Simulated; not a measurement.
# Al4Hg2Se8, PBE: a self-consistent calculation at fixed positions

Program: an electronic-structure code (development build), plane waves with its own PAW datasets. The cell is a slab in vacuum. It was generated, and needn't be a real material.

## Input

Lengths are in Å, energies in eV and positions fractional. Keys for the starting density, mixing and convergence are left out.

```yaml
crystal:
  lattice:
    - [8.258812, 0.0, 0.0]
    - [0.016036, -6.859741, 0.0]
    - [0.0, 0.0, 14.012233]
  atoms:
    - { symbol: Al, position: [0.599299, 0.718146, 0.15768] }
    - { symbol: Al, position: [0.1096, 0.047729, 0.374223] }
    - { symbol: Hg, position: [0.286869, 0.227756, 0.157199] }
    - { symbol: Hg, position: [0.759711, 0.561744, 0.39502] }
    - { symbol: Se, position: [0.600663, 0.432704, 0.072826] }
    - { symbol: Se, position: [0.079981, 0.792284, 0.328481] }
    - { symbol: Se, position: [0.296291, 0.830675, 0.071807] }
    - { symbol: Se, position: [0.787715, 0.191233, 0.309684] }
    - { symbol: Se, position: [0.061321, 0.438796, 0.079996] }
    - { symbol: Se, position: [0.537727, 0.78663, 0.322106] }
    - { symbol: Se, position: [0.816104, 0.872321, 0.119242] }
    - { symbol: Se, position: [0.298654, 0.253042, 0.330067] }
    - { symbol: Al, position: [0.81872, 0.233387, 0.13089] }
    - { symbol: Al, position: [0.357718, 0.603442, 0.384314] }
kpoints:
  mp_grid: { grid: [2, 3, 1], shift: [0.0, 0.5, 0.0] }
magnetization:
  spin_polarized: false
scf:
  occupations: { method: fermi_dirac }
  lower_state_search: "off"
hamiltonian:
  pseudopotentials: { kind: paw }
  xc: pbe
basis:
  ecutwfc: 420
```

## Result

- Free energy: -73528.4920 eV per cell, -5252.0351 eV per atom (its zero depends on the PAW datasets)
- Energy extrapolated to zero smearing: -73528.3445 eV per cell
- Valence electrons: 180
- k-points at the start of the run: 4
- Spin: not polarised

Electrons near each atom are the smooth valence density's integral over a sphere (radii in Å: Al 1.40, Hg 1.40, Se 1.40). The spheres may overlap, only waves up to 11 Å⁻¹ are summed, and the values aren't ionic charges.

| Atom | Electrons |
|---|---|
| Al 1 | 2.42 |
| Al 2 | 2.93 |
| Hg 3 | 18.58 |
| Hg 4 | 18.49 |
| Se 5 | 15.09 |
| Se 6 | 15.25 |
| Se 7 | 14.67 |
| Se 8 | 14.84 |
| Se 9 | 14.86 |
| Se 10 | 15.24 |
| Se 11 | 15.13 |
| Se 12 | 15.24 |
| Al 13 | 2.05 |
| Al 14 | 2.11 |

Long-wave Fourier components of the smooth valence density, as its integral over the cell times exp(-iG·r), in electrons:

| h k l | d, Å | Re | Im |
|---|---|---|---|
| 0 0 1 | 14.012 | 20.8 | -124 |
| 1 0 0 | 8.259 | -2.54 | -0.17 |
| 1 0 1 | 7.115 | -1.87 | -14.6 |
| 1 0 -1 | 7.115 | 0.37 | -18.3 |
| 0 0 2 | 7.006 | -12.3 | -2.90 |
| 0 1 0 | 6.860 | -11.5 | 1.59 |
| 0 1 1 | 6.161 | -3.76 | -8.23 |
| 0 1 -1 | 6.161 | 1.97 | -6.73 |
| 1 0 2 | 5.343 | -15.9 | 3.01 |
| 1 0 -2 | 5.343 | 18.8 | 4.69 |
| 1 1 0 | 5.283 | -12.7 | -12.7 |
| 1 -1 0 | 5.271 | 17.4 | -15.4 |
| 1 1 1 | 4.943 | -3.94 | 19.7 |
| 1 1 -1 | 4.943 | 3.55 | -4.14 |

This state isn't known to be the ground state.
